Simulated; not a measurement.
# Br8Au2Rb2, PBE: a self-consistent calculation at fixed positions

Program: an electronic-structure code (development build), plane waves with its own PAW datasets. The cell is disordered. It was generated, and needn't be a real material.

## Input

Lengths are in Å, energies in eV and positions fractional. Keys for the starting density, mixing and convergence are left out.

```yaml
crystal:
  lattice:
    - [7.341058, 1.194484, -1.063599]
    - [-1.252643, 7.259459, 0.170371]
    - [0.216709, 0.164313, 7.496829]
  atoms:
    - { symbol: Br, position: [0.243551, 0.454011, 0.422414] }
    - { symbol: Br, position: [0.448784, 0.162804, 0.644709] }
    - { symbol: Br, position: [0.492472, 0.898772, 0.958453] }
    - { symbol: Br, position: [0.797512, 0.129813, 0.869003] }
    - { symbol: Br, position: [0.098776, 0.357587, 0.764196] }
    - { symbol: Br, position: [0.451853, 0.554755, 0.768577] }
    - { symbol: Br, position: [0.641597, 0.455661, 0.462113] }
    - { symbol: Br, position: [0.489001, 0.825211, 0.452467] }
    - { symbol: Au, position: [0.717366, 0.110845, 0.268092] }
    - { symbol: Au, position: [0.324418, 0.227337, 0.109239] }
    - { symbol: Rb, position: [0.041139, 0.847946, 0.592585] }
    - { symbol: Rb, position: [0.876502, 0.607143, 0.083661] }
kpoints:
  mp_grid: { grid: [3, 3, 3], shift: [0.5, 0.5, 0.5] }
magnetization:
  spin_polarized: false
scf:
  occupations: { method: fermi_dirac }
  lower_state_search: "off"
hamiltonian:
  pseudopotentials: { kind: paw }
  xc: pbe
basis:
  ecutwfc: 420
```

## Result

- Free energy: -55099.0066 eV per cell, -4591.5839 eV per atom (its zero depends on the PAW datasets)
- Energy extrapolated to zero smearing: -55098.8627 eV per cell
- Valence electrons: 112
- k-points at the start of the run: 14
- Spin: not polarised

Electrons near each atom are the smooth valence density's integral over a sphere (radii in Å: Br 1.40, Au 1.40, Rb 1.40). The spheres may overlap, only waves up to 11 Å⁻¹ are summed, and the values aren't ionic charges.

| Atom | Electrons |
|---|---|
| Br 1 | 5.97 |
| Br 2 | 5.91 |
| Br 3 | 5.91 |
| Br 4 | 5.91 |
| Br 5 | 5.91 |
| Br 6 | 5.94 |
| Br 7 | 5.94 |
| Br 8 | 5.90 |
| Au 9 | 17.54 |
| Au 10 | 17.51 |
| Rb 11 | 7.43 |
| Rb 12 | 7.43 |

Long-wave Fourier components of the smooth valence density, as its integral over the cell times exp(-iG·r), in electrons:

| h k l | d, Å | Re | Im |
|---|---|---|---|
| 1 0 0 | 7.468 | -19.3 | 1.36 |
| 0 0 1 | 7.451 | 2.13 | -11.2 |
| 0 1 0 | 7.363 | 7.98 | -24.3 |
| 1 0 -1 | 5.589 | -10.2 | -9.14 |
| 0 1 1 | 5.341 | -9.22 | -19.3 |
| 1 -1 0 | 5.265 | -1.64 | 3.74 |
| 1 1 0 | 5.221 | -11.8 | 20.4 |
| 0 1 -1 | 5.139 | 16.7 | -2.41 |
| 1 0 1 | 5.008 | 10.4 | 3.53 |
| 1 -1 -1 | 4.529 | 5.18 | -8.13 |
| 1 1 -1 | 4.378 | -31.7 | -9.38 |
| 1 1 1 | 4.180 | -6.90 | 5.10 |
| 1 -1 1 | 4.102 | 2.97 | 1.89 |
| 2 0 0 | 3.734 | -8.87 | 8.05 |

This state isn't known to be the ground state.
